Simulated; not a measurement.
# SnRb2I6, PBE: a self-consistent calculation at fixed positions

Program: an electronic-structure code (development build), plane waves with its own PAW datasets. The cell matches entry 1010052 of the Crystallography Open Database, at 1.024 times its volume per atom.

## Input

Lengths are in Å, energies in eV and positions fractional. Keys for the starting density, mixing and convergence are left out.

```yaml
crystal:
  lattice:
    - [0.0, 5.845443, 5.845443]
    - [5.845443, 0.0, 5.845443]
    - [5.845443, 5.845443, 0.0]
  atoms:
    - { symbol: Sn, position: [0.0, 0.0, 0.0] }
    - { symbol: Rb, position: [0.25, 0.25, 0.25] }
    - { symbol: Rb, position: [0.75, 0.75, 0.75] }
    - { symbol: I, position: [0.755, 0.245, 0.245] }
    - { symbol: I, position: [0.245, 0.755, 0.245] }
    - { symbol: I, position: [0.245, 0.755, 0.755] }
    - { symbol: I, position: [0.755, 0.245, 0.755] }
    - { symbol: I, position: [0.245, 0.245, 0.755] }
    - { symbol: I, position: [0.755, 0.755, 0.245] }
kpoints:
  mp_grid: { grid: [3, 3, 3], shift: [0.0, 0.0, 0.0] }
magnetization:
  spin_polarized: false
scf:
  occupations: { method: fermi_dirac }
  lower_state_search: "off"
hamiltonian:
  pseudopotentials: { kind: paw }
  xc: pbe
basis:
  ecutwfc: 420
```

## Result

- Free energy: -57644.1408 eV per cell, -6404.9045 eV per atom (its zero depends on the PAW datasets)
- Energy extrapolated to zero smearing: -57644.1252 eV per cell
- Valence electrons: 134
- k-points at the start of the run: 4
- Spin: not polarised

Electrons near each atom are the smooth valence density's integral over a sphere (radii in Å: Sn 1.40, Rb 1.40, I 1.40). The spheres may overlap, only waves up to 11 Å⁻¹ are summed, and the values aren't ionic charges.

| Atom | Electrons |
|---|---|
| Sn 1 | 12.10 |
| Rb 2 | 7.41 |
| Rb 3 | 7.41 |
| I 4 | 15.09 |
| I 5 | 15.09 |
| I 6 | 15.09 |
| I 7 | 15.09 |
| I 8 | 15.09 |
| I 9 | 15.09 |

Long-wave Fourier components of the smooth valence density, as its integral over the cell times exp(-iG·r), in electrons:

| h k l | d, Å | Re | Im |
|---|---|---|---|
| 0 0 1 | 6.750 | 15.0 | 0.00 |
| 0 1 0 | 6.750 | 15.0 | 0.00 |
| 1 0 0 | 6.750 | 15.0 | 0.00 |
| 1 1 1 | 6.750 | 15.0 | 0.00 |
| 0 1 1 | 5.845 | 26.9 | 0.00 |
| 1 0 1 | 5.845 | 26.9 | 0.00 |
| 1 1 0 | 5.845 | 26.9 | 0.00 |
| 1 2 1 | 4.133 | -4.01 | 0.00 |
| 2 1 1 | 4.133 | -4.01 | 0.00 |
| 0 1 -1 | 4.133 | -4.01 | 0.00 |
| 1 0 -1 | 4.133 | -4.01 | 0.00 |
| 1 1 2 | 4.133 | -4.01 | 0.00 |
| 1 -1 0 | 4.133 | -4.01 | 0.00 |
| 1 2 2 | 3.525 | 8.40 | 0.00 |

This state isn't known to be the ground state.
